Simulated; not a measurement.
# TeF3Co, HSE06: a self-consistent calculation at fixed positions

Program: an electronic-structure code (development build), plane waves with its own PAW datasets. The cell is a known structure type with other elements put in, at an estimated volume. It was generated, and needn't be a real material.

## Input

Lengths are in Å, energies in eV and positions fractional. Keys for the starting density, mixing and convergence are left out.

```yaml
crystal:
  lattice:
    - [3.996818, 0.0, 0.0]
    - [0.0, 3.996818, 0.0]
    - [0.0, 0.0, 3.996818]
  atoms:
    - { symbol: Te, position: [0.0, 0.0, 0.0] }
    - { symbol: F, position: [0.0, 0.5, 0.5] }
    - { symbol: F, position: [0.5, 0.0, 0.5] }
    - { symbol: F, position: [0.5, 0.5, 0.0] }
    - { symbol: Co, position: [0.5, 0.5, 0.5], spin: 3.0 }
kpoints:
  mp_grid: { grid: [3, 3, 3], shift: [0, 0, 0] }
magnetization:
  spin_polarized: true
scf:
  occupations: { method: gaussian, width: 0.0109 }
hamiltonian:
  pseudopotentials: { kind: paw }
  xc: hse06
basis:
  ecutwfc: 420
```

## Result

The hybrid ran on the mesh above. Its free energy and density were then corrected to a 5×5×5 mesh, by adding the change that a PBE run showed between the two meshes.

- Free energy: -14530.8558 eV per cell, -2906.1712 eV per atom (its zero depends on the PAW datasets)
- Valence electrons: 54
- Spin: collinear
- Total spin moment of the cell: about 6.4 μB

Electrons near each atom are the smooth valence density's integral over a sphere (radii in Å: Te 1.40, F 0.96, Co 1.39). The spheres may overlap, only waves up to 11 Å⁻¹ are summed, and the values aren't ionic charges. The spin moments are the program's own, from other spheres that don't overlap.

| Atom | Electrons | Spin moment, μB |
|---|---|---|
| Te 1 | 13.82 | 1.54 |
| F 2 | 6.79 | 0.20 |
| F 3 | 6.79 | 0.20 |
| F 4 | 6.79 | 0.20 |
| Co 5 | 16.59 | 2.65 |

Long-wave Fourier components of the smooth valence density, as its integral over the cell times exp(-iG·r), in electrons:

| h k l | d, Å | Re | Im |
|---|---|---|---|
| 0 0 1 | 3.997 | -8.61 | 0.00 |
| 0 1 0 | 3.997 | -8.61 | 0.00 |
| 1 0 0 | 3.997 | -8.61 | 0.00 |
| 0 1 1 | 2.826 | 15.6 | 0.00 |
| 0 1 -1 | 2.826 | 15.5 | 0.00 |
| 1 0 1 | 2.826 | 15.6 | 0.00 |
| 1 0 -1 | 2.826 | 15.5 | 0.00 |
| 1 1 0 | 2.826 | 15.6 | 0.00 |
| 1 -1 0 | 2.826 | 15.5 | 0.00 |
| 1 1 1 | 2.308 | 10.3 | 0.00 |
| 1 1 -1 | 2.308 | 10.3 | 0.00 |
| 1 -1 1 | 2.308 | 10.3 | 0.00 |
| 1 -1 -1 | 2.308 | 10.3 | 0.00 |
| 0 0 2 | 1.998 | 27.7 | 0.00 |

This state isn't known to be the ground state. A hybrid can settle in a wrong state on a partly filled d or f shell, so these values are doubtful.
